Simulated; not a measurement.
# La4AuLiO8, r2SCAN: a self-consistent calculation at fixed positions

Program: an electronic-structure code (development build), plane waves with its own PAW datasets. The cell is a known structure type with other elements put in, at an estimated volume. It was generated, and needn't be a real material.

## Input

Lengths are in Å, energies in eV and positions fractional. Keys for the starting density, mixing and convergence are left out.

```yaml
crystal:
  lattice:
    - [-5.333438, 0.0, 0.0]
    - [0.0, -5.332727, 0.0]
    - [0.0, 2.666364, 6.679315]
  atoms:
    - { symbol: La, position: [0.0, 0.3622, 0.7244] }
    - { symbol: La, position: [0.0, 0.6378, 0.2756] }
    - { symbol: La, position: [0.5, 0.8622, 0.7244] }
    - { symbol: La, position: [0.5, 0.1378, 0.2756] }
    - { symbol: Au, position: [0.0, 0.0, 0.0] }
    - { symbol: Li, position: [0.5, 0.5, 0.0] }
    - { symbol: O, position: [0.752, 0.767, 0.0] }
    - { symbol: O, position: [0.248, 0.233, 0.0] }
    - { symbol: O, position: [0.752, 0.233, 0.0] }
    - { symbol: O, position: [0.248, 0.767, 0.0] }
    - { symbol: O, position: [0.0, 0.1808, 0.3616] }
    - { symbol: O, position: [0.0, 0.8192, 0.6384] }
    - { symbol: O, position: [0.5, 0.6808, 0.3616] }
    - { symbol: O, position: [0.5, 0.3192, 0.6384] }
kpoints:
  mp_grid: { grid: [4, 4, 3], shift: [0.0, 0.0, 0.5] }
magnetization:
  spin_polarized: false
scf:
  occupations: { method: gaussian, width: 0.0156 }
  lower_state_search: "off"
hamiltonian:
  pseudopotentials: { kind: paw }
  xc: r2scan
basis:
  ecutwfc: 500
```

## Result

- Free energy: -42993.0452 eV per cell, -3070.9318 eV per atom (its zero depends on the PAW datasets)
- Energy extrapolated to zero smearing: -42993.0452 eV per cell
- Valence electrons: 114
- k-points at the start of the run: 21
- Spin: not polarised

Electrons near each atom are the smooth valence density's integral over a sphere (radii in Å: La 1.40, Au 1.40, Li 1.40, O 0.95). The spheres may overlap, only waves up to 11 Å⁻¹ are summed, and the values aren't ionic charges.

| Atom | Electrons |
|---|---|
| La 1 | 8.14 |
| La 2 | 8.14 |
| La 3 | 8.16 |
| La 4 | 8.16 |
| Au 5 | 19.73 |
| Li 6 | 3.78 |
| O 7 | 5.88 |
| O 8 | 5.88 |
| O 9 | 5.88 |
| O 10 | 5.88 |
| O 11 | 5.66 |
| O 12 | 5.66 |
| O 13 | 5.64 |
| O 14 | 5.64 |

Long-wave Fourier components of the smooth valence density, as its integral over the cell times exp(-iG·r), in electrons:

| h k l | d, Å | Re | Im |
|---|---|---|---|
| 0 0 1 | 6.679 | 22.1 | 0.00 |
| 1 0 0 | 5.333 | 13.7 | 0.00 |
| 0 1 0 | 4.953 | 15.5 | 0.00 |
| 0 1 -1 | 4.953 | 15.5 | 0.00 |
| 1 0 1 | 4.168 | 12.4 | 0.00 |
| 1 0 -1 | 4.168 | 12.4 | 0.00 |
| 1 1 0 | 3.629 | 10.3 | 0.00 |
| 1 1 -1 | 3.629 | 10.3 | 0.00 |
| 1 -1 0 | 3.629 | 10.3 | 0.00 |
| 1 -1 1 | 3.629 | 10.3 | 0.00 |
| 0 1 1 | 3.418 | 12.8 | 0.00 |
| 0 1 -2 | 3.418 | 12.8 | 0.00 |
| 0 0 2 | 3.340 | 12.7 | 0.00 |
| 1 1 1 | 2.878 | 8.55 | 0.00 |

This state isn't known to be the ground state.
